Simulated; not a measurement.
# NaBr, a composed functional: a self-consistent calculation at fixed positions

Program: an electronic-structure code (development build), plane waves with its own PAW datasets. The cell is disordered. It was generated, and needn't be a real material.

## Input

Lengths are in Å, energies in eV and positions fractional. Keys for the starting density, mixing and convergence are left out.

```yaml
crystal:
  lattice:
    - [4.294371, 0.511817, -0.151188]
    - [0.151279, 3.118423, -0.403535]
    - [0.281231, 0.850081, 4.087344]
  atoms:
    - { symbol: Na, position: [0.717249, 0.552307, 0.720362] }
    - { symbol: Br, position: [0.162338, 0.832029, 0.18282] }
kpoints:
  mp_grid: { grid: [4, 6, 4], shift: [0.0, 0.0, 0.0] }
magnetization:
  spin_polarized: false
scf:
  occupations: { method: fermi_dirac }
  lower_state_search: "off"
hamiltonian:
  pseudopotentials: { kind: paw }
  xc: { exchange: { rpbe: 0.86, b88: 0.14 }, correlation: lyp }
basis:
  ecutwfc: 420
```

## Result

- Free energy: -4282.3979 eV per cell, -2141.1989 eV per atom (its zero depends on the PAW datasets)
- Energy extrapolated to zero smearing: -4282.3960 eV per cell
- Valence electrons: 16
- k-points at the start of the run: 52
- Spin: not polarised

Electrons near each atom are the smooth valence density's integral over a sphere (radii in Å: Na 1.40, Br 1.40). The spheres may overlap, only waves up to 11 Å⁻¹ are summed, and the values aren't ionic charges.

| Atom | Electrons |
|---|---|
| Na 1 | 8.15 |
| Br 2 | 6.13 |

Long-wave Fourier components of the smooth valence density, as the integral over the cell of the density times exp(-iG·r), in electrons:

| h k l | d, Å | Re | Im |
|---|---|---|---|
| 1 0 0 | 4.261 | 0.97 | 3.25 |
| 0 0 1 | 4.167 | 0.54 | 3.04 |
| 0 1 0 | 3.095 | -4.86 | 4.90 |
| 1 0 1 | 3.047 | -7.82 | -4.98 |
| 1 0 -1 | 2.916 | 9.23 | 0.47 |
| 1 1 0 | 2.728 | 1.58 | -6.27 |
| 0 1 1 | 2.573 | 1.13 | -6.36 |
| 0 1 -1 | 2.404 | 2.00 | 6.57 |
| 1 1 1 | 2.384 | 6.71 | -1.05 |
| 1 -1 0 | 2.327 | 2.31 | -6.38 |
| 1 1 -1 | 2.193 | -5.00 | 2.81 |
| 2 0 0 | 2.130 | -5.56 | -3.12 |
| 0 0 2 | 2.083 | -5.71 | -2.67 |
| 1 -1 -1 | 2.058 | -4.61 | -2.56 |

This state isn't known to be the ground state.
